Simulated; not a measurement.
# Sr2F8Ag2, a composed functional: a self-consistent calculation at fixed positions

Program: an electronic-structure code (development build), plane waves with its own PAW datasets. The cell is a known structure type with other elements put in, then strained and with its atoms displaced. It was generated, and needn't be a real material.

## Input

Lengths are in Å, energies in eV and positions fractional. Keys for the starting density, mixing and convergence are left out.

```yaml
crystal:
  lattice:
    - [0.072799, 5.827902, -0.023203]
    - [5.796856, 0.072799, -0.030669]
    - [2.963828, 2.972292, -5.406677]
  atoms:
    - { symbol: Sr, position: [0.237905, 0.227837, 0.521008] }
    - { symbol: Sr, position: [0.73616, 0.725967, 0.501456] }
    - { symbol: F, position: [0.780869, 0.270762, 0.766119] }
    - { symbol: F, position: [0.283231, 0.447653, 0.755735] }
    - { symbol: F, position: [0.439994, 0.939823, 0.748052] }
    - { symbol: F, position: [0.986251, 0.793052, 0.721104] }
    - { symbol: F, position: [0.728594, 0.548167, 0.230879] }
    - { symbol: F, position: [0.223782, 0.718821, 0.234207] }
    - { symbol: F, position: [0.035737, 0.209057, 0.266248] }
    - { symbol: F, position: [0.549896, 0.044478, 0.235562] }
    - { symbol: Ag, position: [0.497556, 0.010577, 0.006135] }
    - { symbol: Ag, position: [0.018649, 0.501491, 0.998869] }
kpoints:
  mp_grid: { grid: [4, 4, 4], shift: [0.5, 0.0, 0.5] }
magnetization:
  spin_polarized: false
scf:
  occupations: { method: fermi_dirac }
  lower_state_search: "off"
hamiltonian:
  pseudopotentials: { kind: paw }
  xc: { exchange: r2scan, correlation: pbesol }
basis:
  ecutwfc: 500
```

## Result

- Free energy: -28845.7886 eV per cell, -2403.8157 eV per atom (its zero depends on the PAW datasets)
- Energy extrapolated to zero smearing: -28845.6676 eV per cell
- Valence electrons: 114
- k-points at the start of the run: 32
- Spin: not polarised

Electrons near each atom are the smooth valence density's integral over a sphere (radii in Å: Sr 1.40, F 0.96, Ag 1.40). The spheres may overlap, only waves up to 11 Å⁻¹ are summed, and the values aren't ionic charges.

| Atom | Electrons |
|---|---|
| Sr 1 | 8.01 |
| Sr 2 | 7.97 |
| F 3 | 6.87 |
| F 4 | 6.84 |
| F 5 | 6.75 |
| F 6 | 6.78 |
| F 7 | 6.82 |
| F 8 | 6.82 |
| F 9 | 6.79 |
| F 10 | 6.84 |
| Ag 11 | 19.12 |
| Ag 12 | 18.93 |

Long-wave Fourier components of the smooth valence density, as its integral over the cell times exp(-iG·r), in electrons:

| h k l | d, Å | Re | Im |
|---|---|---|---|
| 0 0 1 | 5.379 | 19.0 | 0.53 |
| 1 0 1 | 5.140 | 1.07 | -0.70 |
| 0 1 1 | 5.125 | -0.21 | -1.74 |
| 1 0 0 | 5.107 | 0.52 | -3.41 |
| 0 1 0 | 5.080 | 1.16 | -0.54 |
| 1 1 1 | 4.161 | -29.8 | 6.32 |
| 1 -1 0 | 4.058 | -31.3 | -0.21 |
| 1 1 2 | 3.312 | -35.4 | 3.92 |
| 1 1 0 | 3.271 | -35.0 | -0.55 |
| 1 -1 -1 | 3.243 | -38.5 | 0.14 |
| 1 -1 1 | 3.237 | -37.9 | 2.00 |
| 1 0 2 | 3.065 | -1.23 | 1.12 |
| 0 1 2 | 3.064 | 3.08 | -2.34 |
| 1 0 -1 | 3.043 | -4.60 | -1.51 |

This state isn't known to be the ground state.
